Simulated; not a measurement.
# HoZn5, r2SCAN: a self-consistent calculation at fixed positions

Program: an electronic-structure code (development build), plane waves with its own PAW datasets. The cell is a known structure type with other elements put in, at an estimated volume. It was generated, and needn't be a real material.

## Input

Lengths are in Å, energies in eV and positions fractional. Keys for the starting density, mixing and convergence are left out.

```yaml
crystal:
  lattice:
    - [5.415837, 0.0, 0.0]
    - [-2.707918, 4.690257, 0.0]
    - [0.0, 0.0, 4.218792]
  atoms:
    - { symbol: Ho, position: [0.0, 0.0, 0.0] }
    - { symbol: Zn, position: [0.3333, 0.6667, 0.0] }
    - { symbol: Zn, position: [0.6666, 0.3333, 0.0] }
    - { symbol: Zn, position: [0.5, 0.0, 0.5] }
    - { symbol: Zn, position: [0.5, 0.5, 0.5] }
    - { symbol: Zn, position: [0.0, 0.5, 0.5] }
kpoints:
  mp_grid: { grid: [4, 4, 4], shift: [0.0, 0.0, 0.0] }
magnetization:
  spin_polarized: false
scf:
  occupations: { method: fermi_dirac, width: 0.0189 }
  lower_state_search: "off"
hamiltonian:
  pseudopotentials: { kind: paw }
  xc: r2scan
basis:
  ecutwfc: 500
```

## Result

- Free energy: -27957.6156 eV per cell, -4659.6026 eV per atom (its zero depends on the PAW datasets)
- Energy extrapolated to zero smearing: -27957.6075 eV per cell
- Valence electrons: 81
- k-points at the start of the run: 21
- Spin: not polarised

Electrons near each atom are the smooth valence density's integral over a sphere (radii in Å: Ho 1.40, Zn 1.40). The spheres may overlap, only waves up to 11 Å⁻¹ are summed, and the values aren't ionic charges.

| Atom | Electrons |
|---|---|
| Ho 1 | 18.73 |
| Zn 2 | 11.37 |
| Zn 3 | 11.37 |
| Zn 4 | 11.35 |
| Zn 5 | 11.36 |
| Zn 6 | 11.36 |

Long-wave Fourier components of the smooth valence density, as the integral over the cell of the density times exp(-iG·r), in electrons:

| h k l | d, Å | Re | Im |
|---|---|---|---|
| 0 1 0 | 4.690 | -3.38 | 0.00 |
| 1 0 0 | 4.690 | -3.38 | 0.00 |
| 1 -1 0 | 4.690 | -3.38 | 0.00 |
| 0 0 1 | 4.219 | 6.39 | 0.00 |
| 0 1 1 | 3.137 | 13.9 | 0.00 |
| 0 1 -1 | 3.137 | 13.9 | 0.00 |
| 1 0 1 | 3.137 | 13.9 | 0.00 |
| 1 0 -1 | 3.137 | 13.9 | 0.00 |
| 1 -1 1 | 3.137 | 13.9 | 0.00 |
| 1 -1 -1 | 3.137 | 13.9 | 0.00 |
| 1 1 0 | 2.708 | 20.5 | 0.01 |
| 1 -2 0 | 2.708 | 20.5 | 0.01 |
| 2 -1 0 | 2.708 | 20.5 | 0.01 |
| 0 2 0 | 2.345 | 25.6 | 0.00 |

A later search on this cell and these settings reached a state 22 meV per atom lower, so the state above isn't the ground state. Spin polarisation was switched off, and a magnetic state may lie much lower.
